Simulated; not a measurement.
# FeBr2, LDA: a self-consistent calculation at fixed positions

Program: an electronic-structure code (development build), plane waves with its own PAW datasets. The cell is strained, with displaced atoms. It was generated, and needn't be a real material.

## Input

Lengths are in Å, energies in eV and positions fractional. Keys for the starting density, mixing and convergence are left out.

```yaml
crystal:
  lattice:
    - [3.801327, 0.046255, -0.024078]
    - [-1.860606, 3.252719, 0.054262]
    - [-0.039724, 0.080434, 6.159363]
  atoms:
    - { symbol: Fe, position: [0.021655, 0.072351, 0.976216] }
    - { symbol: Br, position: [0.316525, 0.70805, 0.21766] }
    - { symbol: Br, position: [0.735612, 0.368007, 0.755277] }
kpoints:
  mp_grid: { grid: [5, 6, 3], shift: [0.5, 0.5, 0.5] }
magnetization:
  spin_polarized: false
scf:
  occupations: { method: methfessel_paxton, width: 0.2287 }
  lower_state_search: "off"
hamiltonian:
  pseudopotentials: { kind: paw }
  xc: lda
basis:
  ecutwfc: 420
```

## Result

- Free energy: -9807.2385 eV per cell, -3269.0795 eV per atom (its zero depends on the PAW datasets)
- Energy extrapolated to zero smearing: -9807.2506 eV per cell
- Valence electrons: 30
- k-points at the start of the run: 45
- Spin: not polarised

Electrons near each atom are the smooth valence density's integral over a sphere (radii in Å: Fe 1.40, Br 1.40). The spheres may overlap, only waves up to 11 Å⁻¹ are summed, and the values aren't ionic charges.

| Atom | Electrons |
|---|---|
| Fe 1 | 15.42 |
| Br 2 | 6.00 |
| Br 3 | 6.06 |

Long-wave Fourier components of the smooth valence density, as the integral over the cell of the density times exp(-iG·r), in electrons:

| h k l | d, Å | Re | Im |
|---|---|---|---|
| 0 0 1 | 6.157 | 15.7 | 2.26 |
| 1 0 0 | 3.323 | 10.3 | -1.36 |
| 0 1 0 | 3.274 | 7.68 | -4.51 |
| 1 -1 0 | 3.252 | 6.61 | 3.40 |
| 0 0 2 | 3.079 | 5.46 | 2.47 |
| 1 0 1 | 2.926 | 5.95 | 0.59 |
| 0 1 1 | 2.923 | 15.0 | -4.04 |
| 1 0 -1 | 2.922 | 15.6 | -4.39 |
| 1 -1 -1 | 2.905 | 6.97 | 1.95 |
| 0 1 -1 | 2.860 | 4.59 | -4.83 |
| 1 -1 1 | 2.847 | 12.8 | 5.49 |
| 0 1 2 | 2.273 | 11.1 | -1.60 |
| 1 -1 -2 | 2.264 | 10.9 | 0.05 |
| 1 0 2 | 2.260 | 9.27 | 1.55 |

This state isn't known to be the ground state. Spin polarisation was switched off, and a magnetic state may lie much lower.
